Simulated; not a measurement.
# IrLa2In8, PBE: a self-consistent calculation at fixed positions

Program: an electronic-structure code (development build), plane waves with its own PAW datasets. The cell matches entry 4000240 of the Crystallography Open Database, at 1.048 times its volume per atom.

## Input

Lengths are in Å, energies in eV and positions fractional. Keys for the starting density, mixing and convergence are left out.

```yaml
crystal:
  lattice:
    - [4.779652, 0.0, 0.0]
    - [0.0, 4.779652, 0.0]
    - [0.0, 0.0, 12.504691]
  atoms:
    - { symbol: Ir, position: [0.0, 0.0, 0.5] }
    - { symbol: La, position: [0.0, 0.0, 0.80526] }
    - { symbol: La, position: [0.0, 0.0, 0.19474] }
    - { symbol: In, position: [0.5, 0.0, 0.0] }
    - { symbol: In, position: [0.0, 0.5, 0.0] }
    - { symbol: In, position: [0.0, 0.5, 0.61836] }
    - { symbol: In, position: [0.5, 0.0, 0.61836] }
    - { symbol: In, position: [0.0, 0.5, 0.38164] }
    - { symbol: In, position: [0.5, 0.0, 0.38164] }
    - { symbol: In, position: [0.5, 0.5, 0.80366] }
    - { symbol: In, position: [0.5, 0.5, 0.19634] }
kpoints:
  mp_grid: { grid: [4, 4, 2], shift: [0.5, 0.5, 0.0] }
magnetization:
  spin_polarized: false
scf:
  occupations: { method: fermi_dirac }
  lower_state_search: "off"
hamiltonian:
  pseudopotentials: { kind: paw }
  xc: pbe
basis:
  ecutwfc: 420
```

## Result

- Free energy: -69223.1329 eV per cell, -6293.0121 eV per atom (its zero depends on the PAW datasets)
- Energy extrapolated to zero smearing: -69223.0321 eV per cell
- Valence electrons: 143
- k-points at the start of the run: 6
- Spin: not polarised

Electrons near each atom are the smooth valence density's integral over a sphere (radii in Å: Ir 1.40, La 1.40, In 1.40). The spheres may overlap, only waves up to 11 Å⁻¹ are summed, and the values aren't ionic charges.

| Atom | Electrons |
|---|---|
| Ir 1 | 15.91 |
| La 2 | 8.25 |
| La 3 | 8.25 |
| In 4 | 11.41 |
| In 5 | 11.41 |
| In 6 | 11.49 |
| In 7 | 11.49 |
| In 8 | 11.49 |
| In 9 | 11.49 |
| In 10 | 11.44 |
| In 11 | 11.44 |

Long-wave Fourier components of the smooth valence density, as its integral over the cell times exp(-iG·r), in electrons:

| h k l | d, Å | Re | Im |
|---|---|---|---|
| 0 0 1 | 12.505 | -13.0 | 0.00 |
| 0 0 2 | 6.252 | 10.6 | 0.00 |
| 0 1 0 | 4.780 | 7.50 | 0.00 |
| 1 0 0 | 4.780 | 7.50 | 0.00 |
| 0 1 1 | 4.465 | -15.3 | 0.00 |
| 0 1 -1 | 4.465 | -15.3 | 0.00 |
| 1 0 1 | 4.465 | -15.3 | 0.00 |
| 1 0 -1 | 4.465 | -15.3 | 0.00 |
| 0 0 3 | 4.168 | 2.67 | 0.00 |
| 0 1 2 | 3.797 | 17.7 | 0.00 |
| 0 1 -2 | 3.797 | 17.7 | 0.00 |
| 1 0 2 | 3.797 | 17.7 | 0.00 |
| 1 0 -2 | 3.797 | 17.7 | 0.00 |
| 1 1 0 | 3.380 | -12.8 | 0.00 |

This state isn't known to be the ground state.
